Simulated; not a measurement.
# Nd2Se4Cu2, PBE: a self-consistent calculation at fixed positions

Program: an electronic-structure code (development build), plane waves with its own PAW datasets. The cell is a known structure type with other elements put in, then strained and with its atoms displaced. It was generated, and needn't be a real material.

## Input

Lengths are in Å, energies in eV and positions fractional. Keys for the starting density, mixing and convergence are left out.

```yaml
crystal:
  lattice:
    - [3.948057, 0.02493, 0.002761]
    - [0.02493, 4.102662, -0.023122]
    - [0.007005, -0.058662, 10.488959]
  atoms:
    - { symbol: Nd, position: [0.230175, 0.215246, 0.237565] }
    - { symbol: Nd, position: [0.70743, 0.716823, 0.753849] }
    - { symbol: Se, position: [0.817677, 0.22134, 0.981056] }
    - { symbol: Se, position: [0.234876, 0.714754, 0.012407] }
    - { symbol: Se, position: [0.780985, 0.750912, 0.335573] }
    - { symbol: Se, position: [0.254976, 0.249684, 0.680194] }
    - { symbol: Cu, position: [0.747916, 0.211692, 0.5044] }
    - { symbol: Cu, position: [0.22624, 0.685797, 0.500522] }
kpoints:
  mp_grid: { grid: [5, 5, 2], shift: [0.0, 0.0, 0.0] }
magnetization:
  spin_polarized: true
scf:
  occupations: { method: gaussian, width: 0.0266 }
hamiltonian:
  pseudopotentials: { kind: paw }
  xc: pbe
basis:
  ecutwfc: 420
```

## Result

- Free energy: -49794.8427 eV per cell, -6224.3553 eV per atom (its zero depends on the PAW datasets)
- Energy extrapolated to zero smearing: -49794.8415 eV per cell
- Valence electrons: 130
- k-points at the start of the run: 26
- Spin: collinear
- Total spin moment of the cell: about 7.9 μB

Electrons near each atom are the smooth valence density's integral over a sphere (radii in Å: Nd 1.40, Se 1.40, Cu 1.40). The spheres may overlap, only waves up to 11 Å⁻¹ are summed, and the values aren't ionic charges. The spin moments are the program's own, from other spheres that don't overlap.

| Atom | Electrons | Spin moment, μB |
|---|---|---|
| Nd 1 | 11.62 | 3.46 |
| Nd 2 | 11.66 | 3.41 |
| Se 3 | 14.97 | 0.00 |
| Se 4 | 14.98 | 0.00 |
| Se 5 | 15.14 | 0.01 |
| Se 6 | 15.13 | 0.01 |
| Cu 7 | 18.35 | 0.05 |
| Cu 8 | 18.37 | 0.05 |

Long-wave Fourier components of the smooth valence density, as its integral over the cell times exp(-iG·r), in electrons:

| h k l | d, Å | Re | Im |
|---|---|---|---|
| 0 0 1 | 10.489 | -19.4 | 1.96 |
| 0 0 2 | 5.244 | 25.2 | 0.44 |
| 0 1 0 | 4.102 | -2.86 | -0.93 |
| 1 0 0 | 3.948 | 9.36 | -1.36 |
| 0 1 -1 | 3.835 | -6.07 | 2.35 |
| 0 1 1 | 3.806 | 10.1 | -3.86 |
| 1 0 1 | 3.697 | 5.55 | -7.75 |
| 1 0 -1 | 3.693 | 0.36 | 2.47 |
| 0 0 3 | 3.496 | 12.8 | -0.89 |
| 0 1 -2 | 3.249 | 13.7 | 0.66 |
| 0 1 2 | 3.214 | -19.4 | 1.54 |
| 1 0 2 | 3.156 | -15.4 | 4.01 |
| 1 0 -2 | 3.152 | 30.8 | -1.79 |
| 1 1 0 | 2.862 | 13.9 | 9.27 |

This state isn't known to be the ground state. An open f shell has many self-consistent states, and a run often ends in a higher one.
